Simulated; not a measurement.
# Lu2I2O2, PBE0: a self-consistent calculation at fixed positions

Program: an electronic-structure code (development build), plane waves with its own PAW datasets. The cell matches entry 2216822 of the Crystallography Open Database, at 1.049 times its volume per atom.

## Input

Lengths are in Å, energies in eV and positions fractional. Keys for the starting density, mixing and convergence are left out.

```yaml
crystal:
  lattice:
    - [3.920926, 0.0, 0.0]
    - [0.0, 3.920926, 0.0]
    - [0.0, 0.0, 9.337667]
  atoms:
    - { symbol: Lu, position: [0.75, 0.75, 0.38386] }
    - { symbol: Lu, position: [0.25, 0.25, 0.61614] }
    - { symbol: I, position: [0.25, 0.25, 0.17918] }
    - { symbol: I, position: [0.75, 0.75, 0.82082] }
    - { symbol: O, position: [0.75, 0.25, 0.5] }
    - { symbol: O, position: [0.25, 0.75, 0.5] }
kpoints:
  mp_grid: { grid: [3, 3, 1], shift: [0, 0, 0] }
magnetization:
  spin_polarized: false
scf:
  occupations: { method: fermi_dirac }
hamiltonian:
  pseudopotentials: { kind: paw }
  xc: pbe0
basis:
  ecutwfc: 420
```

## Result

The hybrid ran on the mesh above. Its free energy and density were then corrected to a 5×5×2 mesh, by adding the change that a PBE run showed between the two meshes.

- Free energy: -45639.4578 eV per cell, -7606.5763 eV per atom (its zero depends on the PAW datasets)
- Valence electrons: 96
- k-points at the start of the run: 3
- Spin: not polarised

Electrons near each atom are the smooth valence density's integral over a sphere (radii in Å: Lu 1.40, I 1.40, O 0.95). The spheres may overlap, only waves up to 11 Å⁻¹ are summed, and the values aren't ionic charges.

| Atom | Electrons |
|---|---|
| Lu 1 | 22.88 |
| Lu 2 | 22.88 |
| I 3 | 15.14 |
| I 4 | 15.14 |
| O 5 | 5.79 |
| O 6 | 5.79 |

Long-wave Fourier components of the smooth valence density, as its integral over the cell times exp(-iG·r), in electrons:

| h k l | d, Å | Re | Im |
|---|---|---|---|
| 0 0 1 | 9.338 | -33.3 | 0.00 |
| 0 0 2 | 4.669 | -1.28 | 0.00 |
| 0 1 1 | 3.615 | 3.89 | 0.00 |
| 0 1 -1 | 3.615 | -3.89 | 0.00 |
| 1 0 1 | 3.615 | 3.89 | 0.00 |
| 1 0 -1 | 3.615 | -3.89 | 0.00 |
| 0 0 3 | 3.113 | -9.30 | 0.00 |
| 0 1 2 | 3.003 | -49.9 | 0.00 |
| 0 1 -2 | 3.003 | 49.9 | 0.00 |
| 1 0 2 | 3.003 | -49.9 | 0.00 |
| 1 0 -2 | 3.003 | 49.9 | 0.00 |
| 1 1 0 | 2.772 | -42.8 | 0.00 |
| 1 -1 0 | 2.772 | 42.8 | 0.00 |
| 1 1 1 | 2.658 | 7.59 | 0.00 |

This state isn't known to be the ground state.
